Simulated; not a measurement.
# O2N4H8C2, a composed functional: a self-consistent calculation at fixed positions

Program: an electronic-structure code (development build), plane waves with its own PAW datasets. The cell matches entry 1566504 of the Crystallography Open Database, at 0.965 times its volume per atom.

## Input

Lengths are in Å, energies in eV and positions fractional. Keys for the starting density, mixing and convergence are left out.

```yaml
crystal:
  lattice:
    - [5.51232367, 0.0, 0.0]
    - [0.0, 5.51232367, 0.0]
    - [0.0, 0.0, 4.63082623]
  atoms:
    - { symbol: O, position: [0.0, 0.5, 0.59628] }
    - { symbol: O, position: [0.5, 0.0, 0.40372] }
    - { symbol: "N", position: [0.14489, 0.64489, 0.17854] }
    - { symbol: "N", position: [0.64489, 0.85511, 0.82146] }
    - { symbol: "N", position: [0.85511, 0.35511, 0.17854] }
    - { symbol: "N", position: [0.35511, 0.14489, 0.82146] }
    - { symbol: H, position: [0.2549, 0.7549, 0.2916] }
    - { symbol: H, position: [0.7549, 0.7451, 0.7084] }
    - { symbol: H, position: [0.7451, 0.2451, 0.2916] }
    - { symbol: H, position: [0.2451, 0.2549, 0.7084] }
    - { symbol: H, position: [0.143, 0.643, 0.967] }
    - { symbol: H, position: [0.643, 0.857, 0.033] }
    - { symbol: H, position: [0.857, 0.357, 0.967] }
    - { symbol: H, position: [0.357, 0.143, 0.033] }
    - { symbol: C, position: [0.0, 0.5, 0.32821] }
    - { symbol: C, position: [0.5, 0.0, 0.67179] }
kpoints:
  mp_grid: { grid: [3, 3, 4], shift: [0.0, 0.0, 0.0] }
magnetization:
  spin_polarized: false
scf:
  occupations: { method: fermi_dirac }
  lower_state_search: "off"
hamiltonian:
  pseudopotentials: { kind: paw }
  xc: { exchange: { rpbe: 0.22, pbe: 0.78 }, correlation: pbe }
basis:
  ecutwfc: 420
```

## Result

- Free energy: -3305.7039 eV per cell, -206.6065 eV per atom (its zero depends on the PAW datasets)
- Energy extrapolated to zero smearing: -3305.7039 eV per cell
- Valence electrons: 48
- k-points at the start of the run: 9
- Spin: not polarised

Electrons near each atom are the smooth valence density's integral over a sphere (radii in Å: O 0.95, N 1.02, H 0.66, C 1.06). The spheres may overlap, only waves up to 11 Å⁻¹ are summed, and the values aren't ionic charges.

| Atom | Electrons |
|---|---|
| O 1 | 6.02 |
| O 2 | 6.02 |
| N 3 | 5.73 |
| N 4 | 5.73 |
| N 5 | 5.73 |
| N 6 | 5.73 |
| H 7 | 0.97 |
| H 8 | 0.97 |
| H 9 | 0.97 |
| H 10 | 0.97 |
| H 11 | 1.02 |
| H 12 | 1.02 |
| H 13 | 1.02 |
| H 14 | 1.02 |
| C 15 | 5.81 |
| C 16 | 5.81 |

Long-wave Fourier components of the smooth valence density, as its integral over the cell times exp(-iG·r), in electrons:

| h k l | d, Å | Re | Im |
|---|---|---|---|
| 0 0 1 | 4.631 | -1.93 | 0.00 |
| 1 1 0 | 3.898 | -22.5 | 0.00 |
| 1 -1 0 | 3.898 | -22.5 | 0.00 |
| 0 1 1 | 3.546 | 0.00 | 6.88 |
| 0 1 -1 | 3.546 | 0.00 | -6.88 |
| 1 0 1 | 3.546 | 0.00 | -6.88 |
| 1 0 -1 | 3.546 | 0.00 | 6.88 |
| 1 1 1 | 2.982 | 6.30 | -9.65 |
| 1 1 -1 | 2.982 | 6.30 | 9.65 |
| 1 -1 1 | 2.982 | 6.30 | 9.65 |
| 1 -1 -1 | 2.982 | 6.30 | -9.65 |
| 0 2 0 | 2.756 | 6.62 | 0.00 |
| 2 0 0 | 2.756 | 6.62 | 0.00 |
| 1 2 0 | 2.465 | -10.3 | 0.00 |

This state isn't known to be the ground state.
